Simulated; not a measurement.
# LaN, a composed functional: a self-consistent calculation at fixed positions

Program: an electronic-structure code (development build), plane waves with its own PAW datasets. The cell is a known structure type with other elements put in, then strained and with its atoms displaced. It was generated, and needn't be a real material.

## Input

Lengths are in Å, energies in eV and positions fractional. Keys for the starting density, mixing and convergence are left out.

```yaml
crystal:
  lattice:
    - [0.000631, 2.542983, 2.55359]
    - [2.557833, -0.001362, 2.555583]
    - [2.554418, 2.54156, 0.002054]
  atoms:
    - { symbol: La, position: [0.989305, 0.972813, 0.018753] }
    - { symbol: "N", position: [0.534447, 0.50757, 0.514261] }
kpoints:
  mp_grid: { grid: [4, 4, 4], shift: [0, 0, 0] }
magnetization:
  spin_polarized: false
scf:
  occupations: { method: fermi_dirac }
hamiltonian:
  pseudopotentials: { kind: paw }
  xc:
    exchange: pbe
    correlation: pbe
    exx: { coeff: 0.251, omega: 0.299 }
basis:
  ecutwfc: 420
```

## Result

The hybrid ran on the mesh above. Its free energy and density were then corrected to a 6×6×6 mesh, by adding the change that a PBE run showed between the two meshes.

- Free energy: -6640.8279 eV per cell, -3320.4139 eV per atom (its zero depends on the PAW datasets)
- Valence electrons: 16
- k-points at the start of the run: 36
- Spin: not polarised

Electrons near each atom are the smooth valence density's integral over a sphere (radii in Å: La 1.40, N 1.02). The spheres may overlap, only waves up to 11 Å⁻¹ are summed, and the values aren't ionic charges.

| Atom | Electrons |
|---|---|
| La 1 | 8.39 |
| N 2 | 4.89 |

Long-wave Fourier components of the smooth valence density, as its integral over the cell times exp(-iG·r), in electrons:

| h k l | d, Å | Re | Im |
|---|---|---|---|
| 0 1 0 | 2.948 | 0.37 | 0.84 |
| 1 1 1 | 2.946 | 0.60 | 1.71 |
| 1 0 0 | 2.945 | 0.49 | 1.03 |
| 0 0 1 | 2.943 | 0.40 | -0.14 |
| 0 1 1 | 2.556 | 6.01 | -0.28 |
| 1 1 0 | 2.554 | 5.82 | -0.14 |
| 1 0 1 | 2.543 | 5.84 | -1.09 |
| 1 2 1 | 1.808 | 2.31 | -0.39 |
| 1 0 -1 | 1.805 | 2.43 | -0.05 |
| 1 -1 0 | 1.804 | 2.42 | -0.36 |
| 2 1 1 | 1.802 | 2.18 | -0.71 |
| 0 1 -1 | 1.802 | 2.40 | 0.30 |
| 1 1 2 | 1.802 | 2.30 | -0.69 |
| 0 2 1 | 1.542 | -0.83 | 0.25 |

This state isn't known to be the ground state.
